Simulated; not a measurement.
# Co2MnBr, r2SCAN with spin-orbit coupling: a self-consistent calculation at fixed positions

Program: an electronic-structure code (development build), plane waves with its own PAW datasets. The cell is a known structure type with other elements put in, then strained and with its atoms displaced. It was generated, and needn't be a real material.

## Input

Lengths are in Å, energies in eV and positions fractional. Keys for the starting density, mixing and convergence are left out.

```yaml
crystal:
  lattice:
    - [0.004354, 3.202342, 3.207159]
    - [3.200978, 0.010781, 3.200732]
    - [3.203302, 3.19824, 0.008457]
  atoms:
    - { symbol: Co, position: [0.266731, 0.260223, 0.192579] }
    - { symbol: Co, position: [0.729892, 0.776485, 0.75635] }
    - { symbol: Mn, position: [0.911547, 0.000766, 0.067058] }
    - { symbol: Br, position: [0.535993, 0.546328, 0.42326] }
kpoints:
  mp_grid: { grid: [5, 5, 5], shift: [0.5, 0.0, 0.0] }
magnetization:
  noncollinear: true
  spin_orbit: true
scf:
  occupations: { method: methfessel_paxton, width: 0.0453 }
hamiltonian:
  pseudopotentials: { kind: paw_fr }
  xc: r2scan
basis:
  ecutwfc: 500
```

## Result

- Free energy: -16945.3545 eV per cell, -4236.3386 eV per atom (its zero depends on the PAW datasets)
- Energy extrapolated to zero smearing: -16945.3547 eV per cell
- Valence electrons: 56
- k-points at the start of the run: 63
- Spin: spinor wavefunctions, with every site's spin moment under 0.01 μB

Electrons near each atom are the smooth valence density's integral over a sphere (radii in Å: Co 1.39, Mn 1.40, Br 1.40). The spheres may overlap, only waves up to 11 Å⁻¹ are summed, and the values aren't ionic charges.

| Atom | Electrons |
|---|---|
| Co 1 | 16.32 |
| Co 2 | 16.34 |
| Mn 3 | 14.24 |
| Br 4 | 6.13 |

Long-wave Fourier components of the smooth valence density, as its integral over the cell times exp(-iG·r), in electrons:

| h k l | d, Å | Re | Im |
|---|---|---|---|
| 1 1 1 | 3.702 | 3.99 | 1.42 |
| 1 0 0 | 3.695 | 2.96 | 6.94 |
| 0 0 1 | 3.689 | 12.7 | -5.58 |
| 0 1 0 | 3.685 | 9.39 | 0.86 |
| 0 1 1 | 3.200 | -12.3 | -5.06 |
| 1 1 0 | 3.200 | -14.0 | 6.91 |
| 1 0 1 | 3.195 | -11.9 | -2.15 |
| 2 1 1 | 2.266 | 28.9 | 6.38 |
| 1 2 1 | 2.263 | 30.4 | -0.60 |
| 1 1 2 | 2.263 | 28.8 | 2.44 |
| 1 0 -1 | 2.262 | 25.6 | 3.09 |
| 1 -1 0 | 2.259 | 29.1 | 7.15 |
| 0 1 -1 | 2.256 | 28.7 | -3.20 |
| 2 2 1 | 1.932 | 6.30 | 4.90 |

A later search on this cell and these settings reached a lower state, so the state above isn't the ground state.
